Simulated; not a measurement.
# Li2Ru, a composed functional: a self-consistent calculation at fixed positions

Program: an electronic-structure code (development build), plane waves with its own PAW datasets. The cell is a known structure type with other elements put in, at an estimated volume. It was generated, and needn't be a real material.

## Input

Lengths are in Å, energies in eV and positions fractional. Keys for the starting density, mixing and convergence are left out.

```yaml
crystal:
  lattice:
    - [1.56049424, 2.70285401, 0.0]
    - [-1.56049424, 2.70285401, 0.0]
    - [-1.56049424, 0.90094795, 5.44157237]
  atoms:
    - { symbol: Li, position: [0.26631, 0.46738, 0.79893], spin: 0.0 }
    - { symbol: Li, position: [0.73369, 0.53262, 0.20107], spin: 0.0 }
    - { symbol: Ru, position: [0.0, 0.0, 0.9999], spin: 2.0 }
kpoints:
  mp_grid: { grid: [7, 7, 4], shift: [0, 0, 0] }
magnetization:
  spin_polarized: true
scf:
  occupations: { method: fermi_dirac }
hamiltonian:
  pseudopotentials: { kind: paw }
  xc: { preset: r2scan0, exx: 0.264 }
basis:
  ecutwfc: 500
```

## Result

- Free energy: -6295.4932 eV per cell, -2098.4977 eV per atom (its zero depends on the PAW datasets)
- Energy extrapolated to zero smearing: -6295.4910 eV per cell
- Valence electrons: 22
- k-points at the start of the run: 60
- Spin: collinear
- Total spin moment of the cell: about 0.6 μB

Electrons near each atom are the smooth valence density's integral over a sphere (radii in Å: Li 1.40, Ru 1.40). The spheres may overlap, only waves up to 11 Å⁻¹ are summed, and the values aren't ionic charges. The spin moments are the program's own, from other spheres that don't overlap.

| Atom | Electrons | Spin moment, μB |
|---|---|---|
| Li 1 | 4.28 | -0.02 |
| Li 2 | 4.27 | -0.02 |
| Ru 3 | 15.38 | 0.56 |

Long-wave Fourier components of the smooth valence density, as its integral over the cell times exp(-iG·r), in electrons:

| h k l | d, Å | Re | Im |
|---|---|---|---|
| 0 0 1 | 5.442 | 15.3 | 0.01 |
| 0 0 2 | 2.721 | 5.86 | 0.01 |
| 0 1 1 | 2.667 | 8.28 | 0.01 |
| 1 1 0 | 2.667 | 8.28 | 0.00 |
| 1 0 0 | 2.667 | 8.28 | 0.00 |
| 0 1 0 | 2.566 | 5.00 | 0.00 |
| 1 1 1 | 2.566 | 5.00 | 0.01 |
| 1 0 -1 | 2.566 | 5.00 | -0.01 |
| 1 1 -1 | 2.253 | 9.88 | 0.00 |
| 1 0 1 | 2.253 | 9.88 | 0.00 |
| 0 1 2 | 2.253 | 9.89 | 0.01 |
| 0 1 -1 | 2.082 | 4.62 | 0.00 |
| 1 1 2 | 2.082 | 4.62 | 0.01 |
| 1 0 -2 | 2.082 | 4.62 | -0.01 |

This state isn't known to be the ground state.
